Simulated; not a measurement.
# YbP2Ni2, r2SCANh: a self-consistent calculation at fixed positions

Program: an electronic-structure code (development build), plane waves with its own PAW datasets. The cell is strained, with displaced atoms. It was generated, and needn't be a real material.

## Input

Lengths are in Å, energies in eV and positions fractional. Keys for the starting density, mixing and convergence are left out.

```yaml
crystal:
  lattice:
    - [-0.000981, 3.933569, -0.019765]
    - [3.802914, -0.000981, -0.042412]
    - [1.952553, 1.990334, -4.738276]
  atoms:
    - { symbol: Yb, position: [0.989036, 0.988584, 0.004244] }
    - { symbol: P, position: [0.361415, 0.364196, 0.259286] }
    - { symbol: P, position: [0.637363, 0.624305, 0.731408] }
    - { symbol: Ni, position: [0.735695, 0.25042, 0.505656] }
    - { symbol: Ni, position: [0.256224, 0.746599, 0.51763] }
kpoints:
  mp_grid: { grid: [3, 3, 2], shift: [0, 0, 0] }
magnetization:
  spin_polarized: false
scf:
  occupations: { method: fermi_dirac }
hamiltonian:
  pseudopotentials: { kind: paw }
  xc: r2scanh
basis:
  ecutwfc: 500
```

## Result

The hybrid ran on the mesh above. Its free energy and density were then corrected to a 5×5×4 mesh, by adding the change that an r2SCAN run showed between the two meshes.

- Free energy: -27014.6864 eV per cell, -5402.9373 eV per atom (its zero depends on the PAW datasets)
- Valence electrons: 70
- k-points at the start of the run: 10
- Spin: not polarised

Electrons near each atom are the smooth valence density's integral over a sphere (radii in Å: Yb 1.40, P 1.39, Ni 1.38). The spheres may overlap, only waves up to 11 Å⁻¹ are summed, and the values aren't ionic charges.

| Atom | Electrons |
|---|---|
| Yb 1 | 22.17 |
| P 2 | 4.95 |
| P 3 | 5.18 |
| Ni 4 | 18.37 |
| Ni 5 | 18.36 |

Long-wave Fourier components of the smooth valence density, as the integral over the cell of the density times exp(-iG·r), in electrons:

| h k l | d, Å | Re | Im |
|---|---|---|---|
| 0 0 1 | 4.706 | -12.3 | 1.78 |
| 1 0 1 | 3.642 | 17.8 | 0.52 |
| 1 0 0 | 3.616 | 13.0 | 1.19 |
| 0 1 1 | 3.553 | 14.1 | 0.66 |
| 0 1 0 | 3.499 | 14.3 | 1.17 |
| 1 -1 0 | 2.735 | -7.72 | -0.56 |
| 1 1 1 | 2.733 | -7.78 | 2.99 |
| 1 0 2 | 2.465 | 12.6 | 0.75 |
| 0 1 2 | 2.447 | 17.5 | 0.21 |
| 1 0 -1 | 2.441 | 16.5 | 1.38 |
| 0 1 -1 | 2.394 | 16.6 | 1.49 |
| 1 1 2 | 2.387 | 37.6 | -1.47 |
| 1 -1 -1 | 2.374 | 37.6 | 2.50 |
| 1 -1 1 | 2.355 | 37.4 | -1.76 |

This state isn't known to be the ground state. Spin polarisation was switched off, and a magnetic state may lie much lower.
